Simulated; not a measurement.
# Sn2Fe2Co2, PBE: a self-consistent calculation at fixed positions

Program: an electronic-structure code (development build), plane waves with its own PAW datasets. The cell is a known structure type with other elements put in, then strained and with its atoms displaced. It was generated, and needn't be a real material.

## Input

Lengths are in Å, energies in eV and positions fractional. Keys for the starting density, mixing and convergence are left out.

```yaml
crystal:
  lattice:
    - [2.087756, 3.540223, -0.026487]
    - [-2.130635, 3.564979, -0.014733]
    - [-0.014859, -0.030083, 5.244038]
  atoms:
    - { symbol: Sn, position: [0.360376, 0.372176, 0.307325] }
    - { symbol: Sn, position: [0.707221, 0.620079, 0.664753] }
    - { symbol: Fe, position: [0.337526, 0.304442, 0.739455] }
    - { symbol: Fe, position: [0.686873, 0.669769, 0.236624] }
    - { symbol: Co, position: [0.932931, 0.026821, 0.971986] }
    - { symbol: Co, position: [0.967808, 0.950249, 0.512663] }
kpoints:
  mp_grid: { grid: [5, 5, 4], shift: [0.5, 0.5, 0.5] }
magnetization:
  spin_polarized: false
scf:
  occupations: { method: fermi_dirac }
  lower_state_search: "off"
hamiltonian:
  pseudopotentials: { kind: paw }
  xc: pbe
basis:
  ecutwfc: 420
```

## Result

- Free energy: -31256.1990 eV per cell, -5209.3665 eV per atom (its zero depends on the PAW datasets)
- Energy extrapolated to zero smearing: -31256.0123 eV per cell
- Valence electrons: 94
- k-points at the start of the run: 50
- Spin: not polarised

Electrons near each atom are the smooth valence density's integral over a sphere (radii in Å: Sn 1.40, Fe 1.40, Co 1.39). The spheres may overlap, only waves up to 11 Å⁻¹ are summed, and the values aren't ionic charges.

| Atom | Electrons |
|---|---|
| Sn 1 | 13.00 |
| Sn 2 | 13.10 |
| Fe 3 | 16.33 |
| Fe 4 | 16.38 |
| Co 5 | 16.65 |
| Co 6 | 17.36 |

Long-wave Fourier components of the smooth valence density, as its integral over the cell times exp(-iG·r), in electrons:

| h k l | d, Å | Re | Im |
|---|---|---|---|
| 0 0 1 | 5.244 | -9.82 | 3.04 |
| 0 1 0 | 3.646 | 2.81 | 0.77 |
| 1 0 0 | 3.608 | 5.99 | 11.1 |
| 1 1 0 | 3.552 | 4.04 | 11.1 |
| 0 1 -1 | 2.995 | -5.53 | -10.3 |
| 0 1 1 | 2.992 | 15.7 | -0.18 |
| 1 0 -1 | 2.987 | -4.68 | -2.19 |
| 1 0 1 | 2.958 | 8.58 | 6.69 |
| 1 1 -1 | 2.957 | 8.44 | -4.14 |
| 1 1 1 | 2.925 | -2.05 | -3.11 |
| 0 0 2 | 2.622 | -7.24 | -2.56 |
| 1 0 -2 | 2.132 | 23.0 | 4.25 |
| 0 1 -2 | 2.130 | 23.7 | -0.74 |
| 0 1 2 | 2.128 | 38.2 | 7.34 |

This state isn't known to be the ground state.
